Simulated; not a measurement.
# La4Fe4As4O4, r2SCAN: a self-consistent calculation at fixed positions

Program: an electronic-structure code (development build), plane waves with its own PAW datasets. The cell is a slab in vacuum. It was generated, and needn't be a real material.

## Input

Lengths are in Å, energies in eV and positions fractional. Keys for the starting density, mixing and convergence are left out.

```yaml
crystal:
  lattice:
    - [8.771594, 0.0, 0.0]
    - [0.14729, 4.10852, 0.0]
    - [0.0, 0.0, 20.011026]
  atoms:
    - { symbol: La, position: [0.162731, 0.234174, 0.057209] }
    - { symbol: La, position: [0.152674, 0.257612, 0.253984] }
    - { symbol: La, position: [0.86504, 0.742052, 0.155358] }
    - { symbol: La, position: [0.869185, 0.771244, 0.352619] }
    - { symbol: Fe, position: [0.489232, 0.726104, 0.053327] }
    - { symbol: Fe, position: [0.5073, 0.784046, 0.255755] }
    - { symbol: Fe, position: [0.494954, 0.252257, 0.148565] }
    - { symbol: Fe, position: [0.50044, 0.267213, 0.350908] }
    - { symbol: As, position: [0.655877, 0.284771, 0.048759] }
    - { symbol: As, position: [0.643763, 0.278684, 0.256559] }
    - { symbol: As, position: [0.346046, 0.748255, 0.155774] }
    - { symbol: As, position: [0.362839, 0.751388, 0.354831] }
    - { symbol: O, position: [0.986999, 0.739365, 0.052025] }
    - { symbol: O, position: [0.01112, 0.789391, 0.247529] }
    - { symbol: O, position: [0.006176, 0.23025, 0.145702] }
    - { symbol: O, position: [0.003433, 0.256672, 0.354574] }
kpoints:
  mp_grid: { grid: [2, 5, 1], shift: [0.5, 0.0, 0.0] }
magnetization:
  spin_polarized: false
scf:
  occupations: { method: fermi_dirac }
  lower_state_search: "off"
hamiltonian:
  pseudopotentials: { kind: paw }
  xc: r2scan
basis:
  ecutwfc: 500
```

## Result

- Free energy: -64744.8403 eV per cell, -4046.5525 eV per atom (its zero depends on the PAW datasets)
- Energy extrapolated to zero smearing: -64744.6508 eV per cell
- Valence electrons: 192
- k-points at the start of the run: 5
- Spin: not polarised

Electrons near each atom are the smooth valence density's integral over a sphere (radii in Å: La 1.40, Fe 1.40, As 1.40, O 0.95). The spheres may overlap, only waves up to 11 Å⁻¹ are summed, and the values aren't ionic charges.

| Atom | Electrons |
|---|---|
| La 1 | 8.17 |
| La 2 | 8.20 |
| La 3 | 8.28 |
| La 4 | 8.16 |
| Fe 5 | 15.50 |
| Fe 6 | 15.83 |
| Fe 7 | 15.68 |
| Fe 8 | 15.68 |
| As 9 | 14.02 |
| As 10 | 14.38 |
| As 11 | 14.34 |
| As 12 | 14.19 |
| O 13 | 5.59 |
| O 14 | 5.75 |
| O 15 | 5.73 |
| O 16 | 5.66 |

Long-wave Fourier components of the smooth valence density, as the integral over the cell of the density times exp(-iG·r), in electrons:

| h k l | d, Å | Re | Im |
|---|---|---|---|
| 0 0 1 | 20.011 | 42.3 | -139 |
| 0 0 2 | 10.005 | -37.1 | -24.5 |
| 1 0 0 | 8.766 | -48.7 | -2.39 |
| 1 0 1 | 8.029 | -13.3 | 38.2 |
| 1 0 -1 | 8.029 | -6.67 | -32.6 |
| 0 0 3 | 6.670 | 26.1 | -20.5 |
| 1 0 2 | 6.593 | 9.61 | 6.60 |
| 1 0 -2 | 6.593 | 10.0 | -1.88 |
| 1 0 3 | 5.308 | -15.3 | 10.3 |
| 1 0 -3 | 5.308 | -4.85 | 1.60 |
| 0 0 4 | 5.003 | -15.5 | -39.2 |
| 2 0 0 | 4.383 | 55.3 | 2.21 |
| 1 0 4 | 4.345 | 9.54 | 29.4 |
| 1 0 -4 | 4.345 | -4.10 | 1.78 |

This state isn't known to be the ground state. Spin polarisation was switched off, and a magnetic state may lie much lower.
